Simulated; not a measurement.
# Cl8Pa2, a composed functional: a self-consistent calculation at fixed positions

Program: an electronic-structure code (development build), plane waves with its own PAW datasets. The cell is a known structure type with other elements put in, at an estimated volume. It was generated, and needn't be a real material.

## Input

Lengths are in Å, energies in eV and positions fractional. Keys for the starting density, mixing and convergence are left out.

```yaml
crystal:
  lattice:
    - [-4.25927, 4.25927, 3.840777]
    - [4.25927, -4.25927, 3.840777]
    - [4.25927, 4.25927, -3.840777]
  atoms:
    - { symbol: Cl, position: [0.361, 0.804, 0.557] }
    - { symbol: Cl, position: [0.804, 0.747, 0.443] }
    - { symbol: Cl, position: [0.747, 0.804, 0.943] }
    - { symbol: Cl, position: [0.804, 0.361, 0.057] }
    - { symbol: Cl, position: [0.639, 0.196, 0.443] }
    - { symbol: Cl, position: [0.196, 0.639, 0.943] }
    - { symbol: Cl, position: [0.253, 0.196, 0.057] }
    - { symbol: Cl, position: [0.196, 0.253, 0.557] }
    - { symbol: Pa, position: [0.125, 0.875, 0.25] }
    - { symbol: Pa, position: [0.875, 0.125, 0.75] }
kpoints:
  mp_grid: { grid: [3, 3, 3], shift: [0.5, 0.5, 0.5] }
magnetization:
  spin_polarized: false
scf:
  occupations: { method: fermi_dirac }
  lower_state_search: "off"
hamiltonian:
  pseudopotentials: { kind: paw }
  xc: { exchange: pbe, correlation: pbe }
basis:
  ecutwfc: 420
```

## Result

- Free energy: -35950.2302 eV per cell, -3595.0230 eV per atom (its zero depends on the PAW datasets)
- Energy extrapolated to zero smearing: -35949.9367 eV per cell
- Valence electrons: 82
- k-points at the start of the run: 6
- Spin: not polarised

Electrons near each atom are the smooth valence density's integral over a sphere (radii in Å: Cl 1.28, Pa 1.40). The spheres may overlap, only waves up to 11 Å⁻¹ are summed, and the values aren't ionic charges.

| Atom | Electrons |
|---|---|
| Cl 1 | 6.24 |
| Cl 2 | 6.24 |
| Cl 3 | 6.24 |
| Cl 4 | 6.24 |
| Cl 5 | 6.24 |
| Cl 6 | 6.24 |
| Cl 7 | 6.24 |
| Cl 8 | 6.24 |
| Pa 9 | 9.60 |
| Pa 10 | 9.60 |

Long-wave Fourier components of the smooth valence density, as its integral over the cell times exp(-iG·r), in electrons:

| h k l | d, Å | Re | Im |
|---|---|---|---|
| 0 1 0 | 5.705 | 13.2 | 0.00 |
| 0 1 -1 | 5.705 | -13.2 | 0.00 |
| 1 0 0 | 5.705 | 13.2 | 0.00 |
| 1 0 -1 | 5.705 | 13.2 | 0.00 |
| 1 -1 1 | 4.259 | -19.4 | 0.00 |
| 1 -1 -1 | 4.259 | 19.4 | 0.00 |
| 0 1 1 | 3.413 | -1.49 | 0.00 |
| 0 1 -2 | 3.413 | 1.49 | 0.00 |
| 1 0 1 | 3.413 | 1.49 | 0.00 |
| 1 0 -2 | 3.413 | 1.49 | 0.00 |
| 1 -2 0 | 3.413 | 1.49 | 0.00 |
| 1 -2 1 | 3.413 | 1.49 | 0.00 |
| 2 -1 0 | 3.413 | 1.49 | 0.00 |
| 2 -1 -1 | 3.413 | -1.49 | 0.00 |

This state isn't known to be the ground state.
